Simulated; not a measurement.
# V2As2, r2SCAN: a self-consistent calculation at fixed positions

Program: an electronic-structure code (development build), plane waves with its own PAW datasets. The cell is a known structure type with other elements put in, at an estimated volume. It was generated, and needn't be a real material.

## Input

Lengths are in Å, energies in eV and positions fractional. Keys for the starting density, mixing and convergence are left out.

```yaml
crystal:
  lattice:
    - [5.22193914, 2.61096957, 2.61096957]
    - [2.61096957, 5.22193914, 2.61096957]
    - [2.61096957, 2.61096957, 5.22193914]
  symmetry: { detect: false, time_reversal: true }
  atoms:
    - { symbol: V, position: [0.0, 0.0, 0.0], spin: 2.0 }
    - { symbol: V, position: [0.5, 0.5, 0.5], spin: -2.0 }
    - { symbol: As, position: [0.25, 0.25, 0.25] }
    - { symbol: As, position: [0.75, 0.75, 0.75] }
kpoints:
  mp_grid: { grid: [6, 6, 6], shift: [0.5, 0.5, 0.5] }
magnetization:
  spin_polarized: true
scf:
  occupations: { method: fermi_dirac, width: 0.0126 }
hamiltonian:
  pseudopotentials: { kind: paw }
  xc: r2scan
basis:
  ecutwfc: 500
```

## Result

- Free energy: -15564.9397 eV per cell, -3891.2349 eV per atom (its zero depends on the PAW datasets)
- Energy extrapolated to zero smearing: -15564.9391 eV per cell
- Valence electrons: 56
- k-points at the start of the run: 108
- Spin: collinear
- Total spin moment of the cell: about 0.0 μB

Electrons near each atom are the smooth valence density's integral over a sphere (radii in Å: V 1.40, As 1.40). The spheres may overlap, only waves up to 11 Å⁻¹ are summed, and the values aren't ionic charges. The spin moments are the program's own, from other spheres that don't overlap.

| Atom | Electrons | Spin moment, μB |
|---|---|---|
| V 1 | 11.98 | 1.96 |
| V 2 | 11.98 | -1.96 |
| As 3 | 14.34 | 0.00 |
| As 4 | 14.34 | 0.00 |

Long-wave Fourier components of the smooth valence density, as the integral over the cell of the density times exp(-iG·r), in electrons:

| h k l | d, Å | Re | Im |
|---|---|---|---|
| 0 1 1 | 3.015 | -3.61 | 0.00 |
| 1 1 0 | 3.015 | -3.57 | 0.00 |
| 1 0 1 | 3.015 | -3.57 | 0.00 |
| 2 2 2 | 3.015 | -3.57 | 0.00 |
| 1 2 1 | 2.611 | 33.2 | 0.00 |
| 1 1 2 | 2.611 | 33.2 | 0.00 |
| 2 1 1 | 2.611 | 33.0 | 0.00 |
| 1 0 -1 | 1.846 | 23.5 | 0.00 |
| 1 -1 0 | 1.846 | 23.5 | 0.00 |
| 0 1 -1 | 1.846 | 23.5 | 0.00 |
| 2 3 3 | 1.846 | 23.6 | 0.00 |
| 3 3 2 | 1.846 | 23.5 | 0.00 |
| 3 2 3 | 1.846 | 23.5 | 0.00 |
| 1 2 3 | 1.575 | -2.45 | 0.00 |

This state isn't known to be the ground state.
